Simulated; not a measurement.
# Si2HoCr2, r2SCAN: a self-consistent calculation at fixed positions

Program: an electronic-structure code (development build), plane waves with its own PAW datasets. The cell is a slab in vacuum. It was generated, and needn't be a real material.

## Input

Lengths are in Å, energies in eV and positions fractional. Keys for the starting density, mixing and convergence are left out.

```yaml
crystal:
  lattice:
    - [3.972395, 0.0, 0.0]
    - [2.321197, 5.603324, 0.0]
    - [0.0, 0.0, 12.111178]
  atoms:
    - { symbol: Si, position: [0.32889, 0.354918, 0.164135], spin: 0.0 }
    - { symbol: Si, position: [0.520155, 0.970392, 0.235345], spin: 0.0 }
    - { symbol: Ho, position: [0.978831, 0.043046, 0.036749], spin: 4.0 }
    - { symbol: Cr, position: [0.672554, 0.607969, 0.123566], spin: 3.0 }
    - { symbol: Cr, position: [0.116682, 0.71077, 0.282627], spin: -3.0 }
kpoints:
  mp_grid: { grid: [5, 3, 1], shift: [0.0, 0.0, 0.0] }
magnetization:
  spin_polarized: true
scf:
  occupations: { method: methfessel_paxton, width: 0.0423 }
hamiltonian:
  pseudopotentials: { kind: paw }
  xc: r2scan
basis:
  ecutwfc: 500
```

## Result

- Free energy: -19372.4376 eV per cell, -3874.4875 eV per atom (its zero depends on the PAW datasets)
- Energy extrapolated to zero smearing: -19372.4376 eV per cell
- Valence electrons: 57
- k-points at the start of the run: 8
- Spin: collinear
- Total spin moment of the cell: about 3.6 μB

Electrons near each atom are the smooth valence density's integral over a sphere (radii in Å: Si 1.40, Ho 1.40, Cr 1.40). The spheres may overlap, only waves up to 11 Å⁻¹ are summed, and the values aren't ionic charges. The spin moments are the program's own, from other spheres that don't overlap.

| Atom | Electrons | Spin moment, μB |
|---|---|---|
| Si 1 | 3.51 | -0.06 |
| Si 2 | 3.46 | 0.08 |
| Ho 3 | 18.80 | 3.56 |
| Cr 4 | 13.20 | 3.28 |
| Cr 5 | 13.12 | -3.37 |

Long-wave Fourier components of the smooth valence density, as its integral over the cell times exp(-iG·r), in electrons:

| h k l | d, Å | Re | Im |
|---|---|---|---|
| 0 0 1 | 12.111 | 28.9 | -34.5 |
| 0 0 2 | 6.056 | 0.77 | -19.1 |
| 0 1 0 | 5.603 | 5.70 | 13.0 |
| 0 1 1 | 5.085 | 23.6 | 1.73 |
| 0 1 -1 | 5.085 | -4.64 | -6.63 |
| 0 1 2 | 4.113 | 14.2 | -12.0 |
| 0 1 -2 | 4.113 | 15.3 | -14.6 |
| 0 0 3 | 4.037 | 8.36 | -7.47 |
| 1 1 0 | 3.810 | 15.6 | -1.66 |
| 1 0 0 | 3.670 | 15.3 | 3.09 |
| 1 1 1 | 3.635 | 14.2 | -14.9 |
| 1 1 -1 | 3.635 | 9.09 | -5.74 |
| 1 0 1 | 3.512 | 8.00 | 3.66 |
| 1 0 -1 | 3.512 | 9.57 | 14.3 |

This state isn't known to be the ground state. An open f shell has many self-consistent states, and a run often ends in a higher one.
